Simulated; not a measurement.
# Se2HoRb, PBE: a self-consistent calculation at fixed positions

Program: an electronic-structure code (development build), plane waves with its own PAW datasets. The cell is a known structure type with other elements put in, then strained and with its atoms displaced. It was generated, and needn't be a real material.

## Input

Lengths are in Å, energies in eV and positions fractional. Keys for the starting density, mixing and convergence are left out.

```yaml
crystal:
  lattice:
    - [4.332244, -0.096588, -0.168718]
    - [-2.249769, 3.723619, 0.054663]
    - [-0.245148, -2.511371, 7.736463]
  atoms:
    - { symbol: Se, position: [0.221723, 0.47547, 0.705584] }
    - { symbol: Se, position: [0.747361, 0.516335, 0.290646] }
    - { symbol: Ho, position: [0.492989, 0.993739, 0.499953] }
    - { symbol: Rb, position: [0.985511, 0.996048, 0.997649] }
kpoints:
  mp_grid: { grid: [5, 5, 3], shift: [0.0, 0.5, 0.0] }
magnetization:
  spin_polarized: false
scf:
  occupations: { method: fermi_dirac }
  lower_state_search: "off"
hamiltonian:
  pseudopotentials: { kind: paw }
  xc: pbe
basis:
  ecutwfc: 420
```

## Result

- Free energy: -25528.6170 eV per cell, -6382.1542 eV per atom (its zero depends on the PAW datasets)
- Energy extrapolated to zero smearing: -25528.2633 eV per cell
- Valence electrons: 62
- k-points at the start of the run: 38
- Spin: not polarised

Electrons near each atom are the smooth valence density's integral over a sphere (radii in Å: Se 1.40, Ho 1.40, Rb 1.40). The spheres may overlap, only waves up to 11 Å⁻¹ are summed, and the values aren't ionic charges.

| Atom | Electrons |
|---|---|
| Se 1 | 15.07 |
| Se 2 | 15.05 |
| Ho 3 | 18.83 |
| Rb 4 | 7.50 |

Long-wave Fourier components of the smooth valence density, as its integral over the cell times exp(-iG·r), in electrons:

| h k l | d, Å | Re | Im |
|---|---|---|---|
| 0 0 1 | 7.698 | -19.5 | 0.01 |
| 0 0 2 | 3.849 | -0.68 | -0.35 |
| 1 -1 0 | 3.786 | -8.92 | 0.37 |
| 0 1 -1 | 3.637 | -6.55 | -0.49 |
| 1 0 0 | 3.564 | -7.93 | -0.01 |
| 1 0 -1 | 3.559 | -3.70 | -0.99 |
| 1 -1 1 | 3.548 | -3.52 | -1.48 |
| 0 1 0 | 3.481 | -3.96 | 0.10 |
| 1 -1 -1 | 3.264 | 40.8 | 1.61 |
| 0 1 -2 | 3.125 | 38.9 | 0.56 |
| 1 0 1 | 2.985 | 37.9 | 3.26 |
| 1 0 -2 | 2.975 | 0.16 | 0.37 |
| 1 -1 2 | 2.853 | 0.64 | 1.25 |
| 0 1 1 | 2.849 | -1.05 | -0.06 |

This state isn't known to be the ground state.
